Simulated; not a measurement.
# Si2CeCo2, PBE: a self-consistent calculation at fixed positions

Program: an electronic-structure code (development build), plane waves with its own PAW datasets. The cell matches entry 1540263 of the Crystallography Open Database, at 1.030 times its volume per atom.

## Input

Lengths are in Å, energies in eV and positions fractional. Keys for the starting density, mixing and convergence are left out.

```yaml
crystal:
  lattice:
    - [0.0, 3.99952, 0.0]
    - [3.99952, 0.0, 0.0]
    - [1.99976, 1.99976, -4.938802]
  atoms:
    - { symbol: Si, position: [0.377, 0.377, 0.246] }
    - { symbol: Si, position: [0.623, 0.623, 0.754] }
    - { symbol: Ce, position: [0.0, 0.0, 0.0] }
    - { symbol: Co, position: [0.75, 0.25, 0.5] }
    - { symbol: Co, position: [0.25, 0.75, 0.5] }
kpoints:
  mp_grid: { grid: [5, 5, 4], shift: [0.0, 0.0, 0.0] }
magnetization:
  spin_polarized: false
scf:
  occupations: { method: gaussian, width: 0.0248 }
  lower_state_search: "off"
hamiltonian:
  pseudopotentials: { kind: paw }
  xc: pbe
basis:
  ecutwfc: 420
```

## Result

- Free energy: -18103.1752 eV per cell, -3620.6350 eV per atom (its zero depends on the PAW datasets)
- Energy extrapolated to zero smearing: -18103.1742 eV per cell
- Valence electrons: 54
- k-points at the start of the run: 33
- Spin: not polarised

Electrons near each atom are the smooth valence density's integral over a sphere (radii in Å: Si 1.40, Ce 1.40, Co 1.39). The spheres may overlap, only waves up to 11 Å⁻¹ are summed, and the values aren't ionic charges.

| Atom | Electrons |
|---|---|
| Si 1 | 3.70 |
| Si 2 | 3.70 |
| Ce 3 | 9.37 |
| Co 4 | 16.83 |
| Co 5 | 16.83 |

Long-wave Fourier components of the smooth valence density, as its integral over the cell times exp(-iG·r), in electrons:

| h k l | d, Å | Re | Im |
|---|---|---|---|
| 0 0 1 | 4.939 | -21.9 | 0.00 |
| 0 1 0 | 3.707 | 3.68 | 0.00 |
| 1 0 0 | 3.707 | 3.68 | 0.00 |
| 0 1 1 | 3.707 | 3.68 | 0.00 |
| 1 0 1 | 3.707 | 3.68 | 0.00 |
| 1 1 1 | 2.828 | -18.7 | 0.00 |
| 1 -1 0 | 2.828 | -18.7 | 0.00 |
| 0 1 2 | 2.542 | 4.02 | 0.00 |
| 0 1 -1 | 2.542 | 4.02 | 0.00 |
| 1 0 2 | 2.542 | 4.02 | 0.00 |
| 1 0 -1 | 2.542 | 4.02 | 0.00 |
| 0 0 2 | 2.469 | 24.3 | 0.00 |
| 1 1 0 | 2.454 | 25.3 | 0.00 |
| 1 -1 1 | 2.454 | 25.3 | 0.00 |

This state isn't known to be the ground state.
